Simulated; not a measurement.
# KTaO3N4S4, r2SCAN: a self-consistent calculation at fixed positions

Program: an electronic-structure code (development build), plane waves with its own PAW datasets. The cell is a stack of two films. It was generated, and needn't be a real material.

## Input

Lengths are in Å, energies in eV and positions fractional. Keys for the starting density, mixing and convergence are left out.

```yaml
crystal:
  lattice:
    - [3.802429, 0.026998, -0.028066]
    - [-0.029499, -4.438732, -0.058799]
    - [-0.094178, 0.180571, 13.313243]
  atoms:
    - { symbol: K, position: [0.688872, 0.77422, 0.072995] }
    - { symbol: Ta, position: [0.19694, 0.27255, 0.223264] }
    - { symbol: O, position: [0.21357, 0.280043, 0.077128] }
    - { symbol: O, position: [0.18937, 0.770519, 0.22269] }
    - { symbol: O, position: [0.704273, 0.259841, 0.220831] }
    - { symbol: "N", position: [0.993644, 0.419671, 0.552873] }
    - { symbol: "N", position: [0.482049, 0.581382, 0.770617] }
    - { symbol: "N", position: [0.895816, 0.841142, 0.44811] }
    - { symbol: "N", position: [0.368554, 0.151659, 0.867353] }
    - { symbol: S, position: [0.068072, 0.785262, 0.570428] }
    - { symbol: S, position: [0.552475, 0.211044, 0.758431] }
    - { symbol: S, position: [0.797888, 0.491545, 0.425942] }
    - { symbol: S, position: [0.305942, 0.497824, 0.887703] }
kpoints:
  mp_grid: { grid: [5, 4, 2], shift: [0.0, 0.0, 0.0] }
magnetization:
  spin_polarized: false
scf:
  occupations: { method: methfessel_paxton, width: 0.0731 }
  lower_state_search: "off"
hamiltonian:
  pseudopotentials: { kind: paw }
  xc: r2scan
basis:
  ecutwfc: 500
```

## Result

- Free energy: -18351.7448 eV per cell, -1411.6727 eV per atom (its zero depends on the PAW datasets)
- Energy extrapolated to zero smearing: -18351.7448 eV per cell
- Valence electrons: 84
- k-points at the start of the run: 22
- Spin: not polarised

Electrons near each atom are the smooth valence density's integral over a sphere (radii in Å: K 1.40, Ta 1.40, O 0.95, N 1.02, S 1.32). The spheres may overlap, only waves up to 11 Å⁻¹ are summed, and the values aren't ionic charges.

| Atom | Electrons |
|---|---|
| K 1 | 7.87 |
| Ta 2 | 11.53 |
| O 3 | 5.62 |
| O 4 | 5.61 |
| O 5 | 5.88 |
| N 6 | 4.90 |
| N 7 | 5.00 |
| N 8 | 5.05 |
| N 9 | 5.26 |
| S 10 | 5.87 |
| S 11 | 6.17 |
| S 12 | 5.87 |
| S 13 | 6.21 |

Long-wave Fourier components of the smooth valence density, as its integral over the cell times exp(-iG·r), in electrons:

| h k l | d, Å | Re | Im |
|---|---|---|---|
| 0 0 1 | 13.309 | 6.25 | -12.7 |
| 0 0 2 | 6.654 | -8.70 | -7.32 |
| 0 1 0 | 4.437 | -9.31 | -7.60 |
| 0 0 3 | 4.436 | -21.7 | 3.27 |
| 0 1 -1 | 4.244 | 5.72 | -4.81 |
| 0 1 1 | 4.176 | -1.72 | -9.24 |
| 1 0 0 | 3.802 | 2.11 | -7.71 |
| 0 1 -2 | 3.739 | -0.38 | 13.9 |
| 1 0 -1 | 3.670 | -12.9 | 2.20 |
| 0 1 2 | 3.647 | 0.22 | 11.1 |
| 1 0 1 | 3.642 | -14.4 | -19.4 |
| 0 0 4 | 3.327 | 9.73 | -1.23 |
| 1 0 -2 | 3.322 | 11.0 | 15.0 |
| 1 0 2 | 3.280 | 8.99 | 2.11 |

This state isn't known to be the ground state.
